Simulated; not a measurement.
# Ge2Zn2S8Li4, PBE: a self-consistent calculation at fixed positions

Program: an electronic-structure code (development build), plane waves with its own PAW datasets. The cell is a known structure type with other elements put in, at an estimated volume. It was generated, and needn't be a real material.

## Input

Lengths are in Å, energies in eV and positions fractional. Keys for the starting density, mixing and convergence are left out.

```yaml
crystal:
  lattice:
    - [7.71599, 0.0, 0.0]
    - [0.0, 6.758608, 0.0]
    - [0.0, 0.0, 6.293253]
  atoms:
    - { symbol: Ge, position: [0.5, 0.16993, 0.80797] }
    - { symbol: Ge, position: [0.0, 0.83007, 0.30797] }
    - { symbol: Zn, position: [0.5, 0.84284, 0.30459] }
    - { symbol: Zn, position: [0.0, 0.15716, 0.80459] }
    - { symbol: S, position: [0.5, 0.18476, 0.1754] }
    - { symbol: S, position: [0.0, 0.81524, 0.6754] }
    - { symbol: S, position: [0.5, 0.84406, 0.6973] }
    - { symbol: S, position: [0.0, 0.15594, 0.1973] }
    - { symbol: S, position: [0.25928, 0.3368, 0.6806] }
    - { symbol: S, position: [0.24072, 0.6632, 0.1806] }
    - { symbol: S, position: [0.74072, 0.3368, 0.6806] }
    - { symbol: S, position: [0.75928, 0.6632, 0.1806] }
    - { symbol: Li, position: [0.2453, 0.3324, 0.304] }
    - { symbol: Li, position: [0.2547, 0.6676, 0.804] }
    - { symbol: Li, position: [0.7547, 0.3324, 0.304] }
    - { symbol: Li, position: [0.7453, 0.6676, 0.804] }
kpoints:
  mp_grid: { grid: [3, 3, 3], shift: [0.0, 0.0, 0.5] }
magnetization:
  spin_polarized: false
scf:
  occupations: { method: fermi_dirac }
  lower_state_search: "off"
hamiltonian:
  pseudopotentials: { kind: paw }
  xc: pbe
basis:
  ecutwfc: 420
```

## Result

- Free energy: -23277.1169 eV per cell, -1454.8198 eV per atom (its zero depends on the PAW datasets)
- Energy extrapolated to zero smearing: -23277.1169 eV per cell
- Valence electrons: 112
- k-points at the start of the run: 8
- Spin: not polarised

Electrons near each atom are the smooth valence density's integral over a sphere (radii in Å: Ge 1.40, Zn 1.40, S 1.32, Li 1.40). The spheres may overlap, only waves up to 11 Å⁻¹ are summed, and the values aren't ionic charges.

| Atom | Electrons |
|---|---|
| Ge 1 | 13.03 |
| Ge 2 | 13.03 |
| Zn 3 | 11.12 |
| Zn 4 | 11.12 |
| S 5 | 5.35 |
| S 6 | 5.35 |
| S 7 | 5.35 |
| S 8 | 5.35 |
| S 9 | 5.34 |
| S 10 | 5.34 |
| S 11 | 5.34 |
| S 12 | 5.34 |
| Li 13 | 3.06 |
| Li 14 | 3.06 |
| Li 15 | 3.06 |
| Li 16 | 3.06 |

Long-wave Fourier components of the smooth valence density, as the integral over the cell of the density times exp(-iG·r), in electrons:

| h k l | d, Å | Re | Im |
|---|---|---|---|
| 0 1 0 | 6.759 | 18.3 | 0.00 |
| 1 1 0 | 5.084 | 0.00 | 5.02 |
| 1 -1 0 | 5.084 | 0.00 | -5.02 |
| 1 0 1 | 4.877 | -2.25 | -4.36 |
| 1 0 -1 | 4.877 | -2.25 | 4.36 |
| 0 1 1 | 4.606 | 26.4 | -9.85 |
| 0 1 -1 | 4.606 | -26.4 | -9.85 |
| 1 1 1 | 3.955 | -0.42 | -0.69 |
| 1 1 -1 | 3.955 | -0.42 | 0.69 |
| 1 -1 1 | 3.955 | -0.42 | -0.69 |
| 1 -1 -1 | 3.955 | -0.42 | 0.69 |
| 2 0 0 | 3.858 | 31.5 | 0.00 |
| 0 2 0 | 3.379 | -34.6 | 0.00 |
| 2 1 0 | 3.350 | 35.9 | 0.00 |

This state isn't known to be the ground state.
